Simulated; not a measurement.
# CsIn3, r2SCAN: a self-consistent calculation at fixed positions

Program: an electronic-structure code (development build), plane waves with its own PAW datasets. The cell is a known structure type with other elements put in, at an estimated volume, with no exact symmetry. It was generated, and needn't be a real material.

## Input

Lengths are in Å, energies in eV and positions fractional. Keys for the starting density, mixing and convergence are left out.

```yaml
crystal:
  lattice:
    - [5.07942002, -0.14156943, -0.08554434]
    - [-0.14156943, 5.00533461, -0.03121296]
    - [-0.08554434, -0.03121296, 4.91614913]
  atoms:
    - { symbol: Cs, position: [0.015635, 0.017504, 0.986255] }
    - { symbol: In, position: [0.016645, 0.497163, 0.448267] }
    - { symbol: In, position: [0.487641, 0.936052, 0.468323] }
    - { symbol: In, position: [0.496242, 0.52792, 0.053849] }
kpoints:
  mp_grid: { grid: [4, 4, 4], shift: [0.5, 0.0, 0.0] }
magnetization:
  spin_polarized: false
scf:
  occupations: { method: fermi_dirac, width: 0.0273 }
  lower_state_search: "off"
hamiltonian:
  pseudopotentials: { kind: paw }
  xc: r2scan
basis:
  ecutwfc: 500
```

## Result

- Free energy: -22520.1819 eV per cell, -5630.0455 eV per atom (its zero depends on the PAW datasets)
- Energy extrapolated to zero smearing: -22520.1775 eV per cell
- Valence electrons: 48
- k-points at the start of the run: 32
- Spin: not polarised

Electrons near each atom are the smooth valence density's integral over a sphere (radii in Å: Cs 1.40, In 1.40). The spheres may overlap, only waves up to 11 Å⁻¹ are summed, and the values aren't ionic charges.

| Atom | Electrons |
|---|---|
| Cs 1 | 6.78 |
| In 2 | 11.39 |
| In 3 | 11.40 |
| In 4 | 11.41 |

Long-wave Fourier components of the smooth valence density, as its integral over the cell times exp(-iG·r), in electrons:

| h k l | d, Å | Re | Im |
|---|---|---|---|
| 1 0 0 | 5.071 | -4.68 | -2.72 |
| 0 1 0 | 4.999 | -5.32 | 5.03 |
| 0 0 1 | 4.914 | -4.47 | -8.26 |
| 1 -1 0 | 3.665 | -4.29 | 5.65 |
| 1 0 -1 | 3.592 | -3.43 | -1.23 |
| 0 1 -1 | 3.529 | -4.83 | -6.46 |
| 0 1 1 | 3.480 | -2.51 | 2.16 |
| 1 0 1 | 3.469 | -4.32 | 3.04 |
| 1 1 0 | 3.464 | -3.79 | -5.24 |
| 1 -1 -1 | 2.959 | 22.4 | -3.34 |
| 1 -1 1 | 2.917 | 24.5 | -0.13 |
| 1 1 -1 | 2.877 | 23.3 | -0.37 |
| 1 1 1 | 2.787 | 21.0 | 2.50 |
| 2 0 0 | 2.535 | 20.8 | -0.40 |

This state isn't known to be the ground state.
